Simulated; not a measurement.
# I2Li2F4H8, r2SCAN: a self-consistent calculation at fixed positions

Program: an electronic-structure code (development build), plane waves with its own PAW datasets. The cell is a known structure type with other elements put in, at an estimated volume. It was generated, and needn't be a real material.

## Input

Lengths are in Å, energies in eV and positions fractional. Keys for the starting density, mixing and convergence are left out.

```yaml
crystal:
  lattice:
    - [5.511036, 0.0, 0.0]
    - [2.699114, 6.364903, 0.0]
    - [1.135734, 3.121607, 6.210313]
  atoms:
    - { symbol: I, position: [0.25309, 0.13252, 0.22338] }
    - { symbol: I, position: [0.74691, 0.86748, 0.77662] }
    - { symbol: Li, position: [0.297, 0.406, 0.48] }
    - { symbol: Li, position: [0.703, 0.594, 0.52] }
    - { symbol: F, position: [0.985, 0.7067, 0.308] }
    - { symbol: F, position: [0.015, 0.2933, 0.692] }
    - { symbol: F, position: [0.606, 0.4825, 0.3072] }
    - { symbol: F, position: [0.394, 0.5175, 0.6928] }
    - { symbol: H, position: [0.979161, 0.710554, 0.167861] }
    - { symbol: H, position: [0.020839, 0.289446, 0.832139] }
    - { symbol: H, position: [0.071801, 0.81468, 0.287168] }
    - { symbol: H, position: [0.928199, 0.18532, 0.712832] }
    - { symbol: H, position: [0.564661, 0.62891, 0.172618] }
    - { symbol: H, position: [0.435339, 0.37109, 0.827382] }
    - { symbol: H, position: [0.72709, 0.363156, 0.263887] }
    - { symbol: H, position: [0.27291, 0.636844, 0.736113] }
kpoints:
  mp_grid: { grid: [4, 3, 3], shift: [0.5, 0.0, 0.5] }
magnetization:
  spin_polarized: false
scf:
  occupations: { method: fermi_dirac }
  lower_state_search: "off"
hamiltonian:
  pseudopotentials: { kind: paw }
  xc: r2scan
basis:
  ecutwfc: 500
```

## Result

- Free energy: -18818.9092 eV per cell, -1176.1818 eV per atom (its zero depends on the PAW datasets)
- Energy extrapolated to zero smearing: -18818.8519 eV per cell
- Valence electrons: 76
- k-points at the start of the run: 18
- Spin: not polarised

Electrons near each atom are the smooth valence density's integral over a sphere (radii in Å: I 1.40, Li 1.40, F 0.96, H 0.66). The spheres may overlap, only waves up to 11 Å⁻¹ are summed, and the values aren't ionic charges.

| Atom | Electrons |
|---|---|
| I 1 | 15.06 |
| I 2 | 15.06 |
| Li 3 | 2.86 |
| Li 4 | 2.86 |
| F 5 | 6.97 |
| F 6 | 6.97 |
| F 7 | 6.96 |
| F 8 | 6.96 |
| H 9 | 0.97 |
| H 10 | 0.97 |
| H 11 | 0.97 |
| H 12 | 0.97 |
| H 13 | 0.97 |
| H 14 | 0.97 |
| H 15 | 0.96 |
| H 16 | 0.96 |

Long-wave Fourier components of the smooth valence density, as its integral over the cell times exp(-iG·r), in electrons:

| h k l | d, Å | Re | Im |
|---|---|---|---|
| 0 0 1 | 6.210 | -7.91 | 0.00 |
| 0 1 0 | 5.687 | -2.40 | 0.00 |
| 0 1 1 | 5.642 | 3.36 | 0.00 |
| 1 0 0 | 5.072 | 1.97 | 0.00 |
| 1 1 0 | 4.727 | -13.2 | 0.00 |
| 1 1 1 | 4.612 | -16.6 | 0.00 |
| 1 0 -1 | 3.983 | 15.9 | 0.00 |
| 1 0 1 | 3.876 | -15.7 | 0.00 |
| 0 1 -1 | 3.486 | 16.0 | 0.00 |
| 0 1 2 | 3.455 | -15.9 | 0.00 |
| 1 2 1 | 3.346 | 1.67 | 0.00 |
| 1 -1 -1 | 3.269 | 32.1 | 0.00 |
| 1 1 -1 | 3.256 | 5.54 | 0.00 |
| 1 -1 0 | 3.247 | 24.4 | 0.00 |

This state isn't known to be the ground state.
